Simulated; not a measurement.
# O6CdV2, PBEsol +U: a self-consistent calculation at fixed positions

Program: an electronic-structure code (development build), plane waves with its own PAW datasets. The cell matches entry 1527174 of the Crystallography Open Database, at 1.010 times its volume per atom.

## Input

Lengths are in Å, energies in eV and positions fractional. Keys for the starting density, mixing and convergence are left out.

```yaml
crystal:
  lattice:
    - [0.0, 3.580362, 0.0]
    - [4.695713, -1.790181, 0.0]
    - [2.623809, 0.0, -6.494162]
  atoms:
    - { symbol: O, position: [0.306, 0.612, 0.5623] }
    - { symbol: O, position: [0.694, 0.388, 0.4377] }
    - { symbol: Cd, position: [0.0, 0.0, 0.0] }
    - { symbol: V, position: [0.188, 0.376, 0.3603] }
    - { symbol: V, position: [0.812, 0.624, 0.6397] }
    - { symbol: O, position: [0.331, 0.662, 0.1265] }
    - { symbol: O, position: [0.669, 0.338, 0.8735] }
    - { symbol: O, position: [0.027, 0.054, 0.3024] }
    - { symbol: O, position: [0.973, 0.946, 0.6976] }
kpoints:
  mp_grid: { grid: [5, 4, 3], shift: [0.0, 0.0, 0.5] }
magnetization:
  spin_polarized: false
scf:
  occupations: { method: fermi_dirac }
  lower_state_search: "off"
hamiltonian:
  pseudopotentials: { kind: paw }
  xc: pbesol
  hubbard:
    projectors: all-electron-ortho-atomic
    sites: [{ species: Cd, l: d, u_eff: 4.42 }]
basis:
  ecutwfc: 420
```

## Result

- Free energy: -17323.3688 eV per cell, -1924.8188 eV per atom (its zero depends on the PAW datasets)
- Energy extrapolated to zero smearing: -17323.3688 eV per cell
- Valence electrons: 82
- k-points at the start of the run: 31
- Spin: not polarised

Electrons near each atom are the smooth valence density's integral over a sphere (radii in Å: O 0.95, Cd 1.40, V 1.40). The spheres may overlap, only waves up to 11 Å⁻¹ are summed, and the values aren't ionic charges.

| Atom | Electrons |
|---|---|
| O 1 | 5.73 |
| O 2 | 5.73 |
| Cd 3 | 18.66 |
| V 4 | 14.16 |
| V 5 | 14.16 |
| O 6 | 5.67 |
| O 7 | 5.67 |
| O 8 | 5.66 |
| O 9 | 5.66 |

Eigenvalues of the Hubbard occupation matrices (for one spin):

- Cd 3 4d: 0.99 0.99 1.00 1.00 1.00

Long-wave Fourier components of the smooth valence density, as its integral over the cell times exp(-iG·r), in electrons:

| h k l | d, Å | Re | Im |
|---|---|---|---|
| 0 0 1 | 6.494 | -2.80 | 0.00 |
| 0 1 1 | 4.474 | 15.3 | 0.00 |
| 0 1 0 | 4.354 | -1.70 | 0.00 |
| 1 0 0 | 3.311 | 22.2 | 0.00 |
| 1 -1 0 | 3.311 | 22.2 | 0.00 |
| 0 1 2 | 3.251 | 30.4 | 0.00 |
| 0 0 2 | 3.247 | 9.89 | 0.00 |
| 1 0 1 | 3.136 | -9.17 | 0.00 |
| 1 -1 -1 | 3.136 | -9.17 | 0.00 |
| 0 1 -1 | 3.116 | 30.2 | 0.00 |
| 1 0 -1 | 2.793 | 20.9 | 0.00 |
| 1 -1 1 | 2.793 | 20.9 | 0.00 |
| 1 0 2 | 2.504 | 4.67 | 0.00 |
| 1 -1 -2 | 2.504 | 4.67 | 0.00 |

This state isn't known to be the ground state.
